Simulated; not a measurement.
# VTe2, PBE: a self-consistent calculation at fixed positions

Program: an electronic-structure code (development build), plane waves with its own PAW datasets. The cell is a known structure type with other elements put in, then strained and with its atoms displaced. It was generated, and needn't be a real material.

## Input

Lengths are in Å, energies in eV and positions fractional. Keys for the starting density, mixing and convergence are left out.

```yaml
crystal:
  lattice:
    - [3.720895, 0.027216, -0.004271]
    - [-1.836878, 3.215087, 0.001337]
    - [-0.007401, -0.001598, 6.437689]
  atoms:
    - { symbol: V, position: [0.975802, 0.02751, 0.978793] }
    - { symbol: Te, position: [0.388271, 0.677333, 0.247529] }
    - { symbol: Te, position: [0.683813, 0.370822, 0.751994] }
kpoints:
  mp_grid: { grid: [6, 6, 3], shift: [0.0, 0.0, 0.0] }
magnetization:
  spin_polarized: false
scf:
  occupations: { method: fermi_dirac }
  lower_state_search: "off"
hamiltonian:
  pseudopotentials: { kind: paw }
  xc: pbe
basis:
  ecutwfc: 420
```

## Result

- Free energy: -16872.8948 eV per cell, -5624.2983 eV per atom (its zero depends on the PAW datasets)
- Energy extrapolated to zero smearing: -16872.8438 eV per cell
- Valence electrons: 45
- k-points at the start of the run: 56
- Spin: not polarised

Electrons near each atom are the smooth valence density's integral over a sphere (radii in Å: V 1.40, Te 1.40). The spheres may overlap, only waves up to 11 Å⁻¹ are summed, and the values aren't ionic charges.

| Atom | Electrons |
|---|---|
| V 1 | 12.27 |
| Te 2 | 14.11 |
| Te 3 | 14.24 |

Long-wave Fourier components of the smooth valence density, as the integral over the cell of the density times exp(-iG·r), in electrons:

| h k l | d, Å | Re | Im |
|---|---|---|---|
| 0 0 1 | 6.438 | 11.9 | 1.54 |
| 1 0 0 | 3.244 | -2.98 | 4.07 |
| 0 1 0 | 3.228 | -2.61 | 0.20 |
| 0 0 2 | 3.219 | -11.5 | 2.24 |
| 1 -1 0 | 3.204 | 2.03 | 3.28 |
| 1 0 -1 | 2.900 | 22.1 | -3.05 |
| 1 0 1 | 2.895 | -6.58 | 5.62 |
| 0 1 -1 | 2.886 | -7.16 | -0.15 |
| 0 1 1 | 2.885 | 22.6 | -2.52 |
| 1 -1 -1 | 2.870 | -9.26 | 2.88 |
| 1 -1 1 | 2.866 | 24.2 | 2.33 |
| 1 0 -2 | 2.288 | 15.0 | -2.80 |
| 1 0 2 | 2.283 | 13.9 | 0.90 |
| 0 1 -2 | 2.280 | 13.5 | -3.95 |

This state isn't known to be the ground state.
